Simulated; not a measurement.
# MnKCs2F6, PBE: a self-consistent calculation at fixed positions

Program: an electronic-structure code (development build), plane waves with its own PAW datasets. The cell is strained, with displaced atoms. It was generated, and needn't be a real material.

## Input

Lengths are in Å, energies in eV and positions fractional. Keys for the starting density, mixing and convergence are left out.

```yaml
crystal:
  lattice:
    - [-0.022602, 4.519352, 4.565769]
    - [4.476596, -0.004876, 4.548043]
    - [4.531545, 4.556577, -0.059826]
  atoms:
    - { symbol: Mn, position: [0.054065, 0.959245, 0.016068] }
    - { symbol: K, position: [0.495348, 0.492395, 0.503238] }
    - { symbol: Cs, position: [0.256984, 0.261775, 0.239971] }
    - { symbol: Cs, position: [0.760606, 0.688641, 0.756874] }
    - { symbol: F, position: [0.211479, 0.182166, 0.813848] }
    - { symbol: F, position: [0.794863, 0.789983, 0.189491] }
    - { symbol: F, position: [0.748367, 0.195754, 0.210767] }
    - { symbol: F, position: [0.193442, 0.79975, 0.797604] }
    - { symbol: F, position: [0.210605, 0.832585, 0.180642] }
    - { symbol: F, position: [0.803179, 0.181702, 0.821856] }
kpoints:
  mp_grid: { grid: [4, 4, 4], shift: [0.5, 0.5, 0.5] }
magnetization:
  spin_polarized: false
scf:
  occupations: { method: fermi_dirac }
  lower_state_search: "off"
hamiltonian:
  pseudopotentials: { kind: paw }
  xc: pbe
basis:
  ecutwfc: 420
```

## Result

- Free energy: -21633.2610 eV per cell, -2163.3261 eV per atom (its zero depends on the PAW datasets)
- Energy extrapolated to zero smearing: -21633.0950 eV per cell
- Valence electrons: 84
- k-points at the start of the run: 32
- Spin: not polarised

Electrons near each atom are the smooth valence density's integral over a sphere (radii in Å: Mn 1.40, K 1.40, Cs 1.40, F 0.96). The spheres may overlap, only waves up to 11 Å⁻¹ are summed, and the values aren't ionic charges.

| Atom | Electrons |
|---|---|
| Mn 1 | 17.79 |
| K 2 | 7.83 |
| Cs 3 | 6.70 |
| Cs 4 | 6.70 |
| F 5 | 6.77 |
| F 6 | 6.69 |
| F 7 | 6.69 |
| F 8 | 6.76 |
| F 9 | 7.08 |
| F 10 | 6.70 |

Long-wave Fourier components of the smooth valence density, as its integral over the cell times exp(-iG·r), in electrons:

| h k l | d, Å | Re | Im |
|---|---|---|---|
| 0 0 1 | 5.309 | 20.6 | -1.27 |
| 1 0 0 | 5.252 | 14.6 | -4.00 |
| 0 1 0 | 5.224 | 17.2 | 2.47 |
| 1 1 1 | 5.217 | 19.0 | -1.58 |
| 1 1 0 | 4.586 | 22.8 | -0.87 |
| 1 0 1 | 4.540 | 23.1 | -2.55 |
| 0 1 1 | 4.515 | 23.3 | 0.82 |
| 1 0 -1 | 3.245 | 14.7 | -5.18 |
| 0 1 -1 | 3.241 | 17.9 | 4.89 |
| 1 1 2 | 3.213 | 16.2 | -1.80 |
| 2 1 1 | 3.212 | 11.9 | 0.35 |
| 1 2 1 | 3.190 | 15.0 | -1.55 |
| 1 -1 0 | 3.190 | 13.7 | -10.3 |
| 1 1 -1 | 2.781 | 2.27 | -1.37 |

This state isn't known to be the ground state.
